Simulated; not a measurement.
# SbGaO4Pb6Br2, PBE: a self-consistent calculation at fixed positions

Program: an electronic-structure code (development build), plane waves with its own PAW datasets. The cell is a stack of two films. It was generated, and needn't be a real material.

## Input

Lengths are in Å, energies in eV and positions fractional. Keys for the starting density, mixing and convergence are left out.

```yaml
crystal:
  lattice:
    - [4.82376, 0.019339, -0.12576]
    - [0.019339, 4.883562, 0.02093]
    - [-0.375672, 0.062522, 14.261789]
  atoms:
    - { symbol: Sb, position: [0.40275, 0.643215, 0.035384] }
    - { symbol: Ga, position: [0.417035, 0.135011, 0.158648] }
    - { symbol: O, position: [0.162272, 0.270001, 0.217893] }
    - { symbol: O, position: [0.257894, 0.897972, 0.100609] }
    - { symbol: O, position: [0.638851, 0.992772, 0.221102] }
    - { symbol: O, position: [0.542898, 0.378993, 0.098915] }
    - { symbol: Pb, position: [0.036541, 0.958945, 0.543877] }
    - { symbol: Pb, position: [0.057914, 0.969176, 0.883361] }
    - { symbol: Pb, position: [0.042546, 0.446563, 0.383637] }
    - { symbol: Pb, position: [0.040721, 0.444093, 0.717887] }
    - { symbol: Pb, position: [0.545691, 0.464187, 0.548967] }
    - { symbol: Pb, position: [0.549027, 0.457337, 0.88954] }
    - { symbol: Br, position: [0.542438, 0.951258, 0.381641] }
    - { symbol: Br, position: [0.546924, 0.95406, 0.716654] }
kpoints:
  mp_grid: { grid: [4, 4, 2], shift: [0.0, 0.0, 0.5] }
magnetization:
  spin_polarized: false
scf:
  occupations: { method: fermi_dirac }
  lower_state_search: "off"
hamiltonian:
  pseudopotentials: { kind: paw }
  xc: pbe
basis:
  ecutwfc: 420
```

## Result

- Free energy: -89527.6429 eV per cell, -6394.8316 eV per atom (its zero depends on the PAW datasets)
- Energy extrapolated to zero smearing: -89527.5253 eV per cell
- Valence electrons: 150
- k-points at the start of the run: 16
- Spin: not polarised

Electrons near each atom are the smooth valence density's integral over a sphere (radii in Å: Sb 1.40, Ga 1.40, O 0.95, Pb 1.40, Br 1.40). The spheres may overlap, only waves up to 11 Å⁻¹ are summed, and the values aren't ionic charges.

| Atom | Electrons |
|---|---|
| Sb 1 | 14.69 |
| Ga 2 | 16.78 |
| O 3 | 5.63 |
| O 4 | 6.04 |
| O 5 | 5.79 |
| O 6 | 6.10 |
| Pb 7 | 11.95 |
| Pb 8 | 11.94 |
| Pb 9 | 11.80 |
| Pb 10 | 11.95 |
| Pb 11 | 11.95 |
| Pb 12 | 12.21 |
| Br 13 | 5.93 |
| Br 14 | 6.03 |

Long-wave Fourier components of the smooth valence density, as its integral over the cell times exp(-iG·r), in electrons:

| h k l | d, Å | Re | Im |
|---|---|---|---|
| 0 0 1 | 14.247 | 8.42 | -0.90 |
| 0 0 2 | 7.123 | 8.77 | -10.3 |
| 0 1 0 | 4.883 | -5.36 | -9.39 |
| 1 0 0 | 4.819 | -14.1 | -19.2 |
| 0 0 3 | 4.749 | -18.0 | -0.71 |
| 1 0 -1 | 4.639 | -16.2 | -27.4 |
| 0 1 1 | 4.632 | -6.06 | -7.11 |
| 0 1 -1 | 4.607 | 11.6 | 14.8 |
| 1 0 1 | 4.494 | -32.2 | 3.14 |
| 1 0 -2 | 4.092 | -0.57 | -23.1 |
| 0 1 2 | 4.045 | -13.8 | 9.21 |
| 0 1 -2 | 4.011 | -5.53 | 24.3 |
| 1 0 2 | 3.897 | -18.7 | 17.1 |
| 0 0 4 | 3.562 | -14.2 | 1.46 |

This state isn't known to be the ground state.
